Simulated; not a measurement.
# Mo8, PBE +U: a self-consistent calculation at fixed positions

Program: an electronic-structure code (development build), plane waves with its own PAW datasets. The cell is strained, with displaced atoms. It was generated, and needn't be a real material.

## Input

Lengths are in Å, energies in eV and positions fractional. Keys for the starting density, mixing and convergence are left out.

```yaml
crystal:
  lattice:
    - [-3.217628, 3.13956, 3.163872]
    - [3.187331, -3.150675, 3.14469]
    - [3.162047, 3.095094, -3.174986]
  atoms:
    - { symbol: Mo, position: [0.994363, 0.993585, 0.001032] }
    - { symbol: Mo, position: [0.029725, 0.014732, 0.510114] }
    - { symbol: Mo, position: [0.007983, 0.487865, 0.987424] }
    - { symbol: Mo, position: [0.985485, 0.49965, 0.488203] }
    - { symbol: Mo, position: [0.514687, 0.989007, 0.000532] }
    - { symbol: Mo, position: [0.4993, 0.992286, 0.50413] }
    - { symbol: Mo, position: [0.502782, 0.492064, 0.993137] }
    - { symbol: Mo, position: [0.500864, 0.50793, 0.497638] }
kpoints:
  mp_grid: { grid: [4, 4, 4], shift: [0.5, 0.5, 0.0] }
magnetization:
  spin_polarized: true
scf:
  occupations: { method: gaussian, width: 0.0437 }
hamiltonian:
  pseudopotentials: { kind: paw }
  xc: pbe
  hubbard: { projectors: atomic, sites: [{ species: Mo, l: d, u_eff: 2.44 }] }
basis:
  ecutwfc: 420
```

## Result

- Free energy: -39626.8748 eV per cell, -4953.3593 eV per atom (its zero depends on the PAW datasets)
- Energy extrapolated to zero smearing: -39626.8725 eV per cell
- Valence electrons: 112
- k-points at the start of the run: 32
- Spin: collinear, with every site's spin moment under 0.01 μB

Electrons near each atom are the smooth valence density's integral over a sphere (radii in Å: Mo 1.40). The spheres may overlap, only waves up to 11 Å⁻¹ are summed, and the values aren't ionic charges.

| Atom | Electrons |
|---|---|
| Mo 1 | 12.89 |
| Mo 2 | 12.91 |
| Mo 3 | 12.88 |
| Mo 4 | 12.88 |
| Mo 5 | 12.90 |
| Mo 6 | 12.90 |
| Mo 7 | 12.90 |
| Mo 8 | 12.89 |

Long-wave Fourier components of the smooth valence density, as its integral over the cell times exp(-iG·r), in electrons:

| h k l | d, Å | Re | Im |
|---|---|---|---|
| 1 0 -1 | 4.496 | 0.04 | 1.90 |
| 1 -1 0 | 4.488 | 0.19 | 1.28 |
| 0 1 0 | 4.453 | -0.03 | -0.14 |
| 0 1 -1 | 4.442 | -0.06 | -0.70 |
| 1 0 0 | 4.426 | -0.20 | 0.01 |
| 0 0 1 | 4.409 | 0.01 | 1.19 |
| 1 -1 -1 | 3.174 | 0.23 | 2.09 |
| 1 1 -1 | 3.154 | 0.17 | 4.36 |
| 1 -1 1 | 3.117 | 0.11 | 2.99 |
| 2 -1 -1 | 2.603 | 0.17 | 3.49 |
| 1 -2 0 | 2.590 | 0.11 | 1.19 |
| 2 0 -1 | 2.586 | 0.11 | -1.09 |
| 1 1 -2 | 2.577 | -0.03 | -0.69 |
| 1 0 -2 | 2.575 | -0.10 | -0.69 |

This state isn't known to be the ground state.
